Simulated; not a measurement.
# LiSP, a composed functional: a self-consistent calculation at fixed positions

Program: an electronic-structure code (development build), plane waves with its own PAW datasets. The system is an isolated atom, molecule or cluster in a periodic box.

## Input

Lengths are in Å, energies in eV and positions fractional. Keys for the starting density, mixing and convergence are left out.

```yaml
crystal:
  lattice:
    - [15.355963, 0.0, 0.0]
    - [0.0, 15.355963, 0.0]
    - [0.0, 0.0, 15.355963]
  atoms:
    - { symbol: Li, position: [0.5, 0.5, 0.5] }
    - { symbol: S, position: [0.611586091, 0.385859884, 0.520505194] }
    - { symbol: P, position: [0.6416707, 0.385859884, 0.639835421] }
kpoints:
  mp_grid: { grid: [1, 1, 1], shift: [0, 0, 0] }
magnetization:
  spin_polarized: false
scf:
  occupations: { method: fermi_dirac }
hamiltonian:
  pseudopotentials: { kind: paw }
  xc:
    exchange: pbe
    correlation: pbe
    exx: { coeff: 0.141, omega: 0.175 }
basis:
  ecutwfc: 420
```

## Result

- Free energy: -1860.5986 eV per cell, -620.1995 eV per atom (its zero depends on the PAW datasets)
- Valence electrons: 14
- k-points at the start of the run: 1
- Spin: not polarised

Electrons near each atom are the smooth valence density's integral over a sphere (radii in Å: Li 1.40, S 1.32, P 1.39). The spheres may overlap, only waves up to 11 Å⁻¹ are summed, and the values aren't ionic charges.

| Atom | Electrons |
|---|---|
| Li 1 | 2.30 |
| S 2 | 5.53 |
| P 3 | 4.61 |

Long-wave Fourier components of the smooth valence density, as its integral over the cell times exp(-iG·r), in electrons:

| h k l | d, Å | Re | Im |
|---|---|---|---|
| 0 0 1 | 15.356 | -11.6 | 4.62 |
| 0 1 0 | 15.356 | -10.8 | -7.33 |
| 1 0 0 | 15.356 | -10.2 | 7.85 |
| 0 1 1 | 10.858 | 12.0 | 2.53 |
| 0 1 -1 | 10.858 | 6.14 | 9.22 |
| 1 0 1 | 10.858 | 5.37 | -9.05 |
| 1 0 -1 | 10.858 | 12.1 | -3.27 |
| 1 1 0 | 10.858 | 13.0 | -0.73 |
| 1 -1 0 | 10.858 | 3.14 | -10.7 |
| 1 1 1 | 8.866 | -10.2 | 4.61 |
| 1 1 -1 | 8.866 | -11.4 | -3.82 |
| 1 -1 1 | 8.866 | 1.12 | 8.55 |
| 1 -1 -1 | 8.866 | -7.32 | 8.54 |
| 0 0 2 | 7.678 | 6.71 | -5.64 |

This state isn't known to be the ground state.
